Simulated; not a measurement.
# Y2Se2O7, BLYP: a self-consistent calculation at fixed positions

Program: an electronic-structure code (development build), plane waves with its own PAW datasets. The cell is a known structure type with other elements put in, then strained and with its atoms displaced. It was generated, and needn't be a real material.

## Input

Lengths are in Å, energies in eV and positions fractional. Keys for the starting density, mixing and convergence are left out.

```yaml
crystal:
  lattice:
    - [3.440531, 4.695871, -0.018677]
    - [3.639166, -4.848116, -0.065893]
    - [1.045028, -0.045589, -4.992721]
  atoms:
    - { symbol: "Y", position: [0.302775, 0.694599, 0.010136] }
    - { symbol: "Y", position: [0.701321, 0.314005, 0.966997] }
    - { symbol: Se, position: [0.223374, 0.217401, 0.591081] }
    - { symbol: Se, position: [0.784557, 0.771146, 0.416873] }
    - { symbol: O, position: [0.981873, 0.990284, 0.496055] }
    - { symbol: O, position: [0.372736, 0.375879, 0.311567] }
    - { symbol: O, position: [0.61558, 0.624014, 0.71942] }
    - { symbol: O, position: [0.392922, 0.079187, 0.766613] }
    - { symbol: O, position: [0.912827, 0.620241, 0.223202] }
    - { symbol: O, position: [0.627224, 0.911589, 0.242279] }
    - { symbol: O, position: [0.07441, 0.376159, 0.780535] }
kpoints:
  mp_grid: { grid: [4, 3, 4], shift: [0.5, 0.0, 0.5] }
magnetization:
  spin_polarized: false
scf:
  occupations: { method: fermi_dirac }
  lower_state_search: "off"
hamiltonian:
  pseudopotentials: { kind: paw }
  xc: blyp
basis:
  ecutwfc: 420
```

## Result

- Free energy: -22664.8253 eV per cell, -2060.4387 eV per atom (its zero depends on the PAW datasets)
- Energy extrapolated to zero smearing: -22664.8087 eV per cell
- Valence electrons: 96
- k-points at the start of the run: 24
- Spin: not polarised

Electrons near each atom are the smooth valence density's integral over a sphere (radii in Å: Y 1.40, Se 1.40, O 0.95). The spheres may overlap, only waves up to 11 Å⁻¹ are summed, and the values aren't ionic charges.

| Atom | Electrons |
|---|---|
| Y 1 | 8.82 |
| Y 2 | 8.86 |
| Se 3 | 17.40 |
| Se 4 | 18.10 |
| O 5 | 5.99 |
| O 6 | 5.91 |
| O 7 | 5.84 |
| O 8 | 5.81 |
| O 9 | 5.84 |
| O 10 | 5.83 |
| O 11 | 5.79 |

Long-wave Fourier components of the smooth valence density, as its integral over the cell times exp(-iG·r), in electrons:

| h k l | d, Å | Re | Im |
|---|---|---|---|
| 0 1 0 | 5.702 | -2.37 | 0.88 |
| 1 0 0 | 5.493 | -1.01 | 1.23 |
| 0 0 1 | 4.980 | -12.9 | 1.89 |
| 1 -1 0 | 4.769 | 24.3 | -0.83 |
| 0 1 1 | 4.148 | 7.54 | 0.00 |
| 1 0 1 | 4.039 | 5.66 | -1.60 |
| 1 -1 -1 | 3.460 | -37.8 | 1.72 |
| 1 1 0 | 3.454 | -23.6 | -0.13 |
| 0 1 -1 | 3.450 | -29.5 | -0.11 |
| 1 -1 1 | 3.429 | -36.3 | -0.37 |
| 1 0 -1 | 3.417 | -24.2 | 0.95 |
| 1 1 1 | 3.178 | 39.0 | -1.42 |
| 1 -2 0 | 2.932 | 8.02 | -0.47 |
| 0 2 0 | 2.851 | -17.4 | -0.38 |

This state isn't known to be the ground state.
